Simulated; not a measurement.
# Tl16Cl16, r2SCAN: a self-consistent calculation at fixed positions

Program: an electronic-structure code (development build), plane waves with its own PAW datasets. The cell is strained, with displaced atoms. It was generated, and needn't be a real material.

## Input

Lengths are in Å, energies in eV and positions fractional. Keys for the starting density, mixing and convergence are left out.

```yaml
crystal:
  lattice:
    - [7.330038, -3.9011, 0.218145]
    - [7.320956, 11.685136, 0.008136]
    - [0.165643, -0.105005, 7.872413]
  atoms:
    - { symbol: Tl, position: [0.003061, 0.983294, 0.013718] }
    - { symbol: Tl, position: [0.999562, 0.002739, 0.507579] }
    - { symbol: Tl, position: [0.765419, 0.241952, 0.967534] }
    - { symbol: Tl, position: [0.741752, 0.22685, 0.511708] }
    - { symbol: Tl, position: [0.51922, 0.484043, 0.994402] }
    - { symbol: Tl, position: [0.479369, 0.501594, 0.508391] }
    - { symbol: Tl, position: [0.262488, 0.754602, 0.027974] }
    - { symbol: Tl, position: [0.294053, 0.74259, 0.502857] }
    - { symbol: Tl, position: [0.878916, 0.618897, 0.991187] }
    - { symbol: Tl, position: [0.859425, 0.630307, 0.485033] }
    - { symbol: Tl, position: [0.615189, 0.884308, 0.998497] }
    - { symbol: Tl, position: [0.645767, 0.865314, 0.47771] }
    - { symbol: Tl, position: [0.350961, 0.138738, 0.01182] }
    - { symbol: Tl, position: [0.394533, 0.129272, 0.514711] }
    - { symbol: Tl, position: [0.127496, 0.371592, 0.004073] }
    - { symbol: Tl, position: [0.131718, 0.361429, 0.498612] }
    - { symbol: Cl, position: [0.812914, 0.435283, 0.255372] }
    - { symbol: Cl, position: [0.810575, 0.438499, 0.741408] }
    - { symbol: Cl, position: [0.576614, 0.69958, 0.235867] }
    - { symbol: Cl, position: [0.548807, 0.681021, 0.729864] }
    - { symbol: Cl, position: [0.30629, 0.959955, 0.241544] }
    - { symbol: Cl, position: [0.320246, 0.931746, 0.717247] }
    - { symbol: Cl, position: [0.032409, 0.197813, 0.267376] }
    - { symbol: Cl, position: [0.069159, 0.16858, 0.741415] }
    - { symbol: Cl, position: [0.955509, 0.807057, 0.238279] }
    - { symbol: Cl, position: [0.974902, 0.805658, 0.771206] }
    - { symbol: Cl, position: [0.70357, 0.063743, 0.256991] }
    - { symbol: Cl, position: [0.695754, 0.063002, 0.742403] }
    - { symbol: Cl, position: [0.416691, 0.318349, 0.242821] }
    - { symbol: Cl, position: [0.44375, 0.311225, 0.738003] }
    - { symbol: Cl, position: [0.205571, 0.554193, 0.244926] }
    - { symbol: Cl, position: [0.198884, 0.556551, 0.753548] }
kpoints:
  mp_grid: { grid: [2, 2, 3], shift: [0.0, 0.0, 0.0] }
magnetization:
  spin_polarized: false
scf:
  occupations: { method: fermi_dirac }
  lower_state_search: "off"
hamiltonian:
  pseudopotentials: { kind: paw }
  xc: r2scan
basis:
  ecutwfc: 500
```

## Result

- Free energy: -200709.9867 eV per cell, -6272.1871 eV per atom (its zero depends on the PAW datasets)
- Energy extrapolated to zero smearing: -200709.9866 eV per cell
- Valence electrons: 320
- k-points at the start of the run: 8
- Spin: not polarised

Electrons near each atom are the smooth valence density's integral over a sphere (radii in Å: Tl 1.40, Cl 1.28). The spheres may overlap, only waves up to 11 Å⁻¹ are summed, and the values aren't ionic charges.

| Atom | Electrons |
|---|---|
| Tl 1 | 11.14 |
| Tl 2 | 11.14 |
| Tl 3 | 11.12 |
| Tl 4 | 11.17 |
| Tl 5 | 11.13 |
| Tl 6 | 11.15 |
| Tl 7 | 11.14 |
| Tl 8 | 11.15 |
| Tl 9 | 11.12 |
| Tl 10 | 11.12 |
| Tl 11 | 11.12 |
| Tl 12 | 11.13 |
| Tl 13 | 11.12 |
| Tl 14 | 11.14 |
| Tl 15 | 11.13 |
| Tl 16 | 11.14 |
| Cl 17 | 6.17 |
| Cl 18 | 6.18 |
| Cl 19 | 6.20 |
| Cl 20 | 6.20 |
| Cl 21 | 6.19 |
| Cl 22 | 6.18 |
| Cl 23 | 6.20 |
| Cl 24 | 6.20 |
| Cl 25 | 6.20 |
| Cl 26 | 6.18 |
| Cl 27 | 6.19 |
| Cl 28 | 6.21 |
| Cl 29 | 6.19 |
| Cl 30 | 6.20 |
| Cl 31 | 6.18 |
| Cl 32 | 6.19 |

Long-wave Fourier components of the smooth valence density, as the integral over the cell of the density times exp(-iG·r), in electrons:

| h k l | d, Å | Re | Im |
|---|---|---|---|
| 0 1 0 | 13.755 | 1.86 | -2.67 |
| 1 0 0 | 8.275 | -2.50 | -1.19 |
| 0 0 1 | 7.864 | -2.24 | -0.36 |
| 1 1 0 | 7.323 | 2.95 | 0.10 |
| 1 -1 0 | 6.879 | 5.26 | 5.44 |
| 0 2 0 | 6.877 | -3.33 | -1.51 |
| 0 1 -1 | 6.837 | -6.68 | 2.32 |
| 0 1 1 | 6.818 | 3.17 | -0.42 |
| 1 0 1 | 5.852 | 4.83 | -4.60 |
| 1 0 -1 | 5.560 | 7.93 | 0.66 |
| 1 2 0 | 5.483 | 7.88 | 2.18 |
| 1 1 1 | 5.480 | -0.71 | 6.01 |
| 1 -1 1 | 5.295 | 1.16 | -10.7 |
| 1 1 -1 | 5.246 | -0.12 | -6.64 |

This state isn't known to be the ground state.
